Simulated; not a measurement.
# Sc12P12Co7, r2SCAN: a self-consistent calculation at fixed positions

Program: an electronic-structure code (development build), plane waves with its own PAW datasets. The cell is a crystal's, with a point defect. It was generated, and needn't be a real material.

## Input

Lengths are in Å, energies in eV and positions fractional. Keys for the starting density, mixing and convergence are left out.

```yaml
crystal:
  lattice:
    - [5.979822, 4.839191, -0.00885]
    - [1.982825, -4.826317, 0.00314]
    - [3.990595, 0.018619, -12.952028]
  atoms:
    - { symbol: Sc, position: [0.212201, 0.911343, 0.751565] }
    - { symbol: Sc, position: [0.700459, 0.41658, 0.744064] }
    - { symbol: Sc, position: [0.323905, 0.576567, 0.246578] }
    - { symbol: Sc, position: [0.81377, 0.106754, 0.253584] }
    - { symbol: P, position: [0.074765, 0.39446, 0.740319] }
    - { symbol: P, position: [0.546326, 0.850439, 0.753038] }
    - { symbol: P, position: [0.432453, 0.140718, 0.251963] }
    - { symbol: P, position: [0.946617, 0.643137, 0.249638] }
    - { symbol: P, position: [0.069118, 0.825963, 0.96208] }
    - { symbol: P, position: [0.579035, 0.34386, 0.959324] }
    - { symbol: P, position: [0.198076, 0.437002, 0.46099] }
    - { symbol: P, position: [0.69301, 0.962345, 0.472217] }
    - { symbol: P, position: [0.425883, 0.677316, 0.036065] }
    - { symbol: P, position: [0.928524, 0.17837, 0.03644] }
    - { symbol: P, position: [0.293686, 0.071364, 0.539855] }
    - { symbol: P, position: [0.795995, 0.516267, 0.536342] }
    - { symbol: Sc, position: [0.264994, 0.418724, 0.893228] }
    - { symbol: Sc, position: [0.779192, 0.956925, 0.886746] }
    - { symbol: Sc, position: [0.084989, 0.939353, 0.387141] }
    - { symbol: Sc, position: [0.605428, 0.445893, 0.400171] }
    - { symbol: Sc, position: [0.225001, 0.049215, 0.111543] }
    - { symbol: Sc, position: [0.745255, 0.586252, 0.111739] }
    - { symbol: Sc, position: [0.398899, 0.575607, 0.622302] }
    - { symbol: Sc, position: [0.911269, 0.072438, 0.612554] }
    - { symbol: Co, position: [0.399004, 0.962318, 0.916553] }
    - { symbol: Co, position: [0.89384, 0.497859, 0.906396] }
    - { symbol: Co, position: [0.438195, 0.860519, 0.402334] }
    - { symbol: Co, position: [0.944795, 0.350087, 0.402978] }
    - { symbol: Co, position: [0.101512, 0.519312, 0.085585] }
    - { symbol: Co, position: [0.599523, 0.010898, 0.095001] }
    - { symbol: Co, position: [0.556853, 0.149708, 0.602682] }
kpoints:
  mp_grid: { grid: [3, 4, 2], shift: [0.0, 0.5, 0.0] }
magnetization:
  spin_polarized: false
scf:
  occupations: { method: gaussian, width: 0.1146 }
  lower_state_search: "off"
hamiltonian:
  pseudopotentials: { kind: paw }
  xc: r2scan
basis:
  ecutwfc: 500
```

## Result

- Free energy: -70750.9838 eV per cell, -2282.2898 eV per atom (its zero depends on the PAW datasets)
- Energy extrapolated to zero smearing: -70750.9234 eV per cell
- Valence electrons: 311
- k-points at the start of the run: 12
- Spin: not polarised

Electrons near each atom are the smooth valence density's integral over a sphere (radii in Å: Sc 1.40, P 1.39, Co 1.39). The spheres may overlap, only waves up to 11 Å⁻¹ are summed, and the values aren't ionic charges.

| Atom | Electrons |
|---|---|
| Sc 1 | 9.59 |
| Sc 2 | 9.53 |
| Sc 3 | 9.53 |
| Sc 4 | 9.53 |
| P 5 | 4.68 |
| P 6 | 4.76 |
| P 7 | 4.71 |
| P 8 | 4.75 |
| P 9 | 4.99 |
| P 10 | 4.84 |
| P 11 | 4.78 |
| P 12 | 4.83 |
| P 13 | 5.03 |
| P 14 | 4.93 |
| P 15 | 4.68 |
| P 16 | 4.86 |
| Sc 17 | 9.57 |
| Sc 18 | 9.53 |
| Sc 19 | 9.54 |
| Sc 20 | 9.58 |
| Sc 21 | 9.57 |
| Sc 22 | 9.56 |
| Sc 23 | 9.61 |
| Sc 24 | 9.50 |
| Co 25 | 17.20 |
| Co 26 | 17.15 |
| Co 27 | 16.94 |
| Co 28 | 17.23 |
| Co 29 | 17.22 |
| Co 30 | 17.03 |
| Co 31 | 17.27 |

Long-wave Fourier components of the smooth valence density, as its integral over the cell times exp(-iG·r), in electrons:

| h k l | d, Å | Re | Im |
|---|---|---|---|
| 0 0 1 | 12.949 | 15.4 | -8.05 |
| 1 0 1 | 7.093 | 9.36 | -15.8 |
| 1 0 0 | 7.085 | -13.3 | 4.72 |
| 0 0 2 | 6.475 | 30.2 | 12.8 |
| 1 0 2 | 5.611 | 1.44 | 17.0 |
| 1 0 -1 | 5.600 | 14.4 | 3.60 |
| 0 1 0 | 4.909 | 8.62 | -10.2 |
| 0 1 1 | 4.908 | -0.79 | 18.7 |
| 1 -1 0 | 4.830 | -66.1 | 8.65 |
| 1 -1 1 | 4.528 | 6.90 | -1.18 |
| 1 -1 -1 | 4.522 | -31.6 | -10.1 |
| 0 1 -1 | 4.327 | -12.4 | 13.0 |
| 0 1 2 | 4.325 | -7.15 | -11.2 |
| 0 0 3 | 4.316 | 7.47 | -15.2 |

This state isn't known to be the ground state.
